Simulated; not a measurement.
# Ca2Ti2O6, r2SCAN: a self-consistent calculation at fixed positions

Program: an electronic-structure code (development build), plane waves with its own PAW datasets. The cell is a known structure type with other elements put in, at an estimated volume. It was generated, and needn't be a real material.

## Input

Lengths are in Å, energies in eV and positions fractional. Keys for the starting density, mixing and convergence are left out.

```yaml
crystal:
  lattice:
    - [5.507255, 0.0, 0.0]
    - [-2.753627, 4.769426, 0.0]
    - [-2.753627, 1.589809, 5.08397]
  atoms:
    - { symbol: Ca, position: [0.35542, 0.64458, 0.06626] }
    - { symbol: Ca, position: [0.64458, 0.35542, 0.93374] }
    - { symbol: Ti, position: [0.14645, 0.85355, 0.43935] }
    - { symbol: Ti, position: [0.85355, 0.14645, 0.56065] }
    - { symbol: O, position: [0.5623, 0.7786, 0.73455] }
    - { symbol: O, position: [0.2214, 0.04915, 0.73455] }
    - { symbol: O, position: [0.95085, 0.4377, 0.73455] }
    - { symbol: O, position: [0.4377, 0.2214, 0.26545] }
    - { symbol: O, position: [0.7786, 0.95085, 0.26545] }
    - { symbol: O, position: [0.04915, 0.5623, 0.26545] }
kpoints:
  mp_grid: { grid: [4, 4, 4], shift: [0.0, 0.0, 0.5] }
magnetization:
  spin_polarized: false
scf:
  occupations: { method: fermi_dirac }
  lower_state_search: "off"
hamiltonian:
  pseudopotentials: { kind: paw }
  xc: r2scan
basis:
  ecutwfc: 500
```

## Result

- Free energy: -12079.8953 eV per cell, -1207.9895 eV per atom (its zero depends on the PAW datasets)
- Energy extrapolated to zero smearing: -12079.8953 eV per cell
- Valence electrons: 80
- k-points at the start of the run: 12
- Spin: not polarised

Electrons near each atom are the smooth valence density's integral over a sphere (radii in Å: Ca 1.40, Ti 1.40, O 0.95). The spheres may overlap, only waves up to 11 Å⁻¹ are summed, and the values aren't ionic charges.

| Atom | Electrons |
|---|---|
| Ca 1 | 8.69 |
| Ca 2 | 8.69 |
| Ti 3 | 10.92 |
| Ti 4 | 10.92 |
| O 5 | 5.68 |
| O 6 | 5.68 |
| O 7 | 5.68 |
| O 8 | 5.68 |
| O 9 | 5.68 |
| O 10 | 5.68 |

Long-wave Fourier components of the smooth valence density, as the integral over the cell of the density times exp(-iG·r), in electrons:

| h k l | d, Å | Re | Im |
|---|---|---|---|
| 0 0 1 | 5.084 | -6.69 | 0.00 |
| 1 0 0 | 4.552 | 4.16 | 0.00 |
| 1 -1 -1 | 4.552 | 4.16 | 0.00 |
| 0 1 0 | 4.552 | 4.16 | 0.00 |
| 1 0 -1 | 4.044 | -11.2 | 0.00 |
| 1 -1 0 | 4.044 | -11.2 | 0.00 |
| 0 1 1 | 4.044 | -11.2 | 0.00 |
| 0 1 -1 | 2.978 | -19.5 | 0.00 |
| 1 0 1 | 2.978 | -19.5 | 0.00 |
| 1 -1 -2 | 2.978 | -19.5 | 0.00 |
| 2 -1 -1 | 2.754 | 11.4 | 0.00 |
| 1 1 0 | 2.754 | 11.4 | 0.00 |
| 1 -2 -1 | 2.754 | 11.4 | 0.00 |
| 1 0 -2 | 2.570 | -0.93 | 0.00 |

This state isn't known to be the ground state.
